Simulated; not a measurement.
# Na2S4Sb2Se, r2SCAN: a self-consistent calculation at fixed positions

Program: an electronic-structure code (development build), plane waves with its own PAW datasets. The cell is a crystal's, with a point defect. It was generated, and needn't be a real material.

## Input

Lengths are in Å, energies in eV and positions fractional. Keys for the starting density, mixing and convergence are left out.

```yaml
crystal:
  lattice:
    - [5.806532, -0.002842, -0.064563]
    - [-0.009934, 6.063805, 0.125904]
    - [-2.77146, -2.714285, 5.976264]
  atoms:
    - { symbol: Na, position: [0.34563, 0.640638, 0.71796] }
    - { symbol: Na, position: [0.632349, 0.400626, 0.247402] }
    - { symbol: S, position: [0.295054, 0.071183, 0.706578] }
    - { symbol: S, position: [0.693711, 0.874516, 0.225237] }
    - { symbol: Sb, position: [0.046054, 0.857766, 0.173023] }
    - { symbol: Sb, position: [0.911653, 0.118207, 0.757677] }
    - { symbol: S, position: [0.090349, 0.332096, 0.273404] }
    - { symbol: S, position: [0.885608, 0.680422, 0.766479] }
    - { symbol: Se, position: [0.754176, 0.561391, 0.008282] }
kpoints:
  mp_grid: { grid: [4, 3, 3], shift: [0.0, 0.0, 0.0] }
magnetization:
  spin_polarized: false
scf:
  occupations: { method: fermi_dirac }
  lower_state_search: "off"
hamiltonian:
  pseudopotentials: { kind: paw }
  xc: r2scan
basis:
  ecutwfc: 500
```

## Result

- Free energy: -25074.6047 eV per cell, -2786.0672 eV per atom (its zero depends on the PAW datasets)
- Energy extrapolated to zero smearing: -25074.5426 eV per cell
- Valence electrons: 88
- k-points at the start of the run: 19
- Spin: not polarised

Electrons near each atom are the smooth valence density's integral over a sphere (radii in Å: Na 1.40, S 1.32, Sb 1.40, Se 1.40). The spheres may overlap, only waves up to 11 Å⁻¹ are summed, and the values aren't ionic charges.

| Atom | Electrons |
|---|---|
| Na 1 | 8.37 |
| Na 2 | 8.33 |
| S 3 | 5.30 |
| S 4 | 5.68 |
| Sb 5 | 13.70 |
| Sb 6 | 12.95 |
| S 7 | 5.26 |
| S 8 | 5.41 |
| Se 9 | 15.92 |

Long-wave Fourier components of the smooth valence density, as its integral over the cell times exp(-iG·r), in electrons:

| h k l | d, Å | Re | Im |
|---|---|---|---|
| 0 0 1 | 6.000 | 18.4 | 0.45 |
| 0 1 0 | 5.568 | -4.32 | 9.43 |
| 0 1 -1 | 5.249 | -11.7 | 4.39 |
| 1 0 0 | 5.248 | 17.1 | 16.3 |
| 1 0 -1 | 5.206 | 0.44 | 15.8 |
| 1 -1 0 | 4.195 | 14.0 | -12.2 |
| 1 1 -1 | 4.182 | -7.25 | -11.6 |
| 1 1 0 | 3.528 | 15.8 | -9.38 |
| 1 -1 -1 | 3.511 | 25.7 | -12.3 |
| 0 1 1 | 3.455 | -5.29 | 12.4 |
| 1 -1 1 | 3.370 | -12.9 | -19.2 |
| 1 1 -2 | 3.341 | -24.9 | -2.50 |
| 1 0 1 | 3.310 | 11.4 | 14.1 |
| 1 0 -2 | 3.279 | -3.52 | 10.8 |

This state isn't known to be the ground state.
